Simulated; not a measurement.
# S4Er2, r2SCAN: a self-consistent calculation at fixed positions

Program: an electronic-structure code (development build), plane waves with its own PAW datasets. The cell is a known structure type with other elements put in, at an estimated volume. It was generated, and needn't be a real material.

## Input

Lengths are in Å, energies in eV and positions fractional. Keys for the starting density, mixing and convergence are left out.

```yaml
crystal:
  lattice:
    - [3.960627, 0.0, 0.0]
    - [0.0, 3.960627, 0.0]
    - [0.0, 0.0, 8.080647]
  atoms:
    - { symbol: S, position: [0.0, 0.0, 0.0] }
    - { symbol: S, position: [0.5, 0.5, 0.0] }
    - { symbol: S, position: [0.5, 0.0, 0.63] }
    - { symbol: S, position: [0.0, 0.5, 0.37] }
    - { symbol: Er, position: [0.5, 0.0, 0.27], spin: 3.0 }
    - { symbol: Er, position: [0.0, 0.5, 0.73], spin: 3.0 }
kpoints:
  mp_grid: { grid: [5, 5, 3], shift: [0.0, 0.0, 0.5] }
magnetization:
  spin_polarized: true
scf:
  occupations: { method: fermi_dirac }
hamiltonian:
  pseudopotentials: { kind: paw }
  xc: r2scan
basis:
  ecutwfc: 500
```

## Result

- Free energy: -27833.4379 eV per cell, -4638.9063 eV per atom (its zero depends on the PAW datasets)
- Energy extrapolated to zero smearing: -27833.4000 eV per cell
- Valence electrons: 68
- k-points at the start of the run: 38 (the crystal's symmetry wasn't imposed)
- Spin: collinear
- Total spin moment of the cell: about 5.9 μB

Electrons near each atom are the smooth valence density's integral over a sphere (radii in Å: S 1.32, Er 1.40). The spheres may overlap, only waves up to 11 Å⁻¹ are summed, and the values aren't ionic charges. The spin moments are the program's own, from other spheres that don't overlap.

| Atom | Electrons | Spin moment, μB |
|---|---|---|
| S 1 | 5.18 | -0.01 |
| S 2 | 5.18 | -0.01 |
| S 3 | 5.37 | 0.01 |
| S 4 | 5.37 | 0.01 |
| Er 5 | 19.66 | 2.92 |
| Er 6 | 19.66 | 2.92 |

Long-wave Fourier components of the smooth valence density, as its integral over the cell times exp(-iG·r), in electrons:

| h k l | d, Å | Re | Im |
|---|---|---|---|
| 0 0 1 | 8.081 | -1.83 | 0.00 |
| 0 0 2 | 4.040 | -25.5 | 0.00 |
| 0 1 1 | 3.556 | 0.00 | -26.3 |
| 0 1 -1 | 3.556 | 0.00 | 26.3 |
| 1 0 1 | 3.556 | 0.00 | 26.3 |
| 1 0 -1 | 3.556 | 0.00 | -26.3 |
| 0 1 2 | 2.828 | 0.00 | 2.05 |
| 0 1 -2 | 2.828 | 0.00 | -2.05 |
| 1 0 2 | 2.828 | 0.00 | -2.05 |
| 1 0 -2 | 2.828 | 0.00 | 2.05 |
| 1 1 0 | 2.801 | -27.5 | 0.00 |
| 1 -1 0 | 2.801 | -27.5 | 0.00 |
| 0 0 3 | 2.693 | 17.1 | 0.00 |
| 1 1 1 | 2.646 | 10.2 | 0.00 |

This state isn't known to be the ground state. An open f shell has many self-consistent states, and a run often ends in a higher one.
